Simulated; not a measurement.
# Pb2Tl4Hf2Se7, PBE: a self-consistent calculation at fixed positions

Program: an electronic-structure code (development build), plane waves with its own PAW datasets. The cell is a crystal's, with a point defect. It was generated, and needn't be a real material.

## Input

Lengths are in Å, energies in eV and positions fractional. Keys for the starting density, mixing and convergence are left out.

```yaml
crystal:
  lattice:
    - [-0.015352, 8.066237, -0.050919]
    - [7.538576, -4.047568, -0.026048]
    - [2.19983, 0.03546, -6.646697]
  atoms:
    - { symbol: Pb, position: [0.619121, 0.004778, 0.751131] }
    - { symbol: Pb, position: [0.38001, 0.001449, 0.244774] }
    - { symbol: Tl, position: [0.617914, 0.494361, 0.776195] }
    - { symbol: Tl, position: [0.124287, 0.504191, 0.729083] }
    - { symbol: Tl, position: [0.377236, 0.505757, 0.223332] }
    - { symbol: Tl, position: [0.876274, 0.498665, 0.269064] }
    - { symbol: Hf, position: [0.119993, 0.999145, 0.742513] }
    - { symbol: Hf, position: [0.871732, 0.00182, 0.255997] }
    - { symbol: Se, position: [0.20254, 0.196178, 0.00135] }
    - { symbol: Se, position: [0.005883, 0.801286, 0.504606] }
    - { symbol: Se, position: [0.78837, 0.805858, 0.008919] }
    - { symbol: Se, position: [0.454741, 0.2175, 0.525067] }
    - { symbol: Se, position: [0.245852, 0.784417, 0.963366] }
    - { symbol: Se, position: [0.553366, 0.783281, 0.471198] }
    - { symbol: Se, position: [0.768854, 0.212981, 0.034522] }
kpoints:
  mp_grid: { grid: [3, 3, 3], shift: [0.5, 0.0, 0.5] }
magnetization:
  spin_polarized: true
scf:
  occupations: { method: fermi_dirac }
hamiltonian:
  pseudopotentials: { kind: paw }
  xc: pbe
total_charge: -1
basis:
  ecutwfc: 420
```

## Result

- Free energy: -139312.7919 eV per cell, -9287.5195 eV per atom (its zero depends on the PAW datasets)
- Energy extrapolated to zero smearing: -139312.6995 eV per cell
- Valence electrons: 245
- k-points at the start of the run: 14
- Spin: collinear, with every site's spin moment under 0.01 μB

Electrons near each atom are the smooth valence density's integral over a sphere (radii in Å: Pb 1.40, Tl 1.40, Hf 1.40, Se 1.40). The spheres may overlap, only waves up to 11 Å⁻¹ are summed, and the values aren't ionic charges.

| Atom | Electrons |
|---|---|
| Pb 1 | 11.99 |
| Pb 2 | 11.98 |
| Tl 3 | 11.25 |
| Tl 4 | 11.24 |
| Tl 5 | 11.25 |
| Tl 6 | 11.24 |
| Hf 7 | 24.00 |
| Hf 8 | 24.11 |
| Se 9 | 15.17 |
| Se 10 | 15.20 |
| Se 11 | 15.17 |
| Se 12 | 15.15 |
| Se 13 | 15.14 |
| Se 14 | 15.18 |
| Se 15 | 15.19 |

Long-wave Fourier components of the smooth valence density, as its integral over the cell times exp(-iG·r), in electrons:

| h k l | d, Å | Re | Im |
|---|---|---|---|
| 0 1 0 | 7.133 | 53.9 | 13.6 |
| 1 -1 0 | 7.044 | 23.5 | -10.9 |
| 1 0 0 | 6.999 | 12.3 | 0.87 |
| 0 0 1 | 6.631 | 13.6 | -0.70 |
| 0 1 1 | 5.889 | 2.23 | -13.7 |
| 1 0 1 | 5.277 | 40.5 | 0.64 |
| 1 -1 -1 | 5.229 | -26.3 | 16.2 |
| 1 -1 1 | 4.508 | 20.9 | 14.5 |
| 1 0 -1 | 4.454 | -9.10 | -0.71 |
| 0 1 -1 | 4.227 | 3.86 | -12.1 |
| 1 -2 0 | 4.110 | 27.9 | -6.30 |
| 1 1 0 | 4.083 | 12.5 | 12.2 |
| 2 -1 0 | 4.033 | -10.8 | -10.5 |
| 1 1 1 | 4.019 | 25.1 | -11.3 |

This state isn't known to be the ground state.
